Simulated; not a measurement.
# TiGaCo2, HSE06: a self-consistent calculation at fixed positions

Program: an electronic-structure code (development build), plane waves with its own PAW datasets. The cell matches entry 1525031 of the Crystallography Open Database, at 0.996 times its volume per atom.

## Input

Lengths are in Å, energies in eV and positions fractional. Keys for the starting density, mixing and convergence are left out.

```yaml
crystal:
  lattice:
    - [0.0, 2.92009128, 2.92009128]
    - [2.92009128, 0.0, 2.92009128]
    - [2.92009128, 2.92009128, 0.0]
  atoms:
    - { symbol: Ti, position: [0.5, 0.5, 0.5], spin: 1.0 }
    - { symbol: Ga, position: [0.0, 0.0, 0.0] }
    - { symbol: Co, position: [0.25, 0.25, 0.25], spin: 3.0 }
    - { symbol: Co, position: [0.75, 0.75, 0.75], spin: 3.0 }
kpoints:
  mp_grid: { grid: [5, 5, 5], shift: [0, 0, 0] }
magnetization:
  spin_polarized: true
scf:
  occupations: { method: fermi_dirac }
hamiltonian:
  pseudopotentials: { kind: paw }
  xc: hse06
basis:
  ecutwfc: 420
```

## Result

- Free energy: -16532.6792 eV per cell, -4133.1698 eV per atom (its zero depends on the PAW datasets)
- Energy extrapolated to zero smearing: -16532.6525 eV per cell
- Valence electrons: 59
- k-points at the start of the run: 10
- Spin: collinear
- Total spin moment of the cell: about 1.4 μB

Electrons near each atom are the smooth valence density's integral over a sphere (radii in Å: Ti 1.40, Ga 1.40, Co 1.39). The spheres may overlap, only waves up to 11 Å⁻¹ are summed, and the values aren't ionic charges. The spin moments are the program's own, from other spheres that don't overlap.

| Atom | Electrons | Spin moment, μB |
|---|---|---|
| Ti 1 | 11.34 | -0.72 |
| Ga 2 | 12.66 | -0.04 |
| Co 3 | 17.10 | 1.36 |
| Co 4 | 17.10 | 1.36 |

Long-wave Fourier components of the smooth valence density, as its integral over the cell times exp(-iG·r), in electrons:

| h k l | d, Å | Re | Im |
|---|---|---|---|
| 0 0 1 | 3.372 | 1.76 | 0.00 |
| 0 1 0 | 3.372 | 1.76 | 0.00 |
| 1 0 0 | 3.372 | 1.76 | 0.00 |
| 1 1 1 | 3.372 | 1.76 | 0.00 |
| 0 1 1 | 2.920 | -8.88 | 0.00 |
| 1 0 1 | 2.920 | -8.88 | 0.00 |
| 1 1 0 | 2.920 | -8.88 | 0.00 |
| 1 2 1 | 2.065 | 31.7 | 0.00 |
| 2 1 1 | 2.065 | 31.7 | 0.00 |
| 0 1 -1 | 2.065 | 31.7 | 0.00 |
| 1 0 -1 | 2.065 | 31.7 | 0.00 |
| 1 1 2 | 2.065 | 31.7 | 0.00 |
| 1 -1 0 | 2.065 | 31.7 | 0.00 |
| 0 1 2 | 1.761 | 2.28 | 0.00 |

This state isn't known to be the ground state.
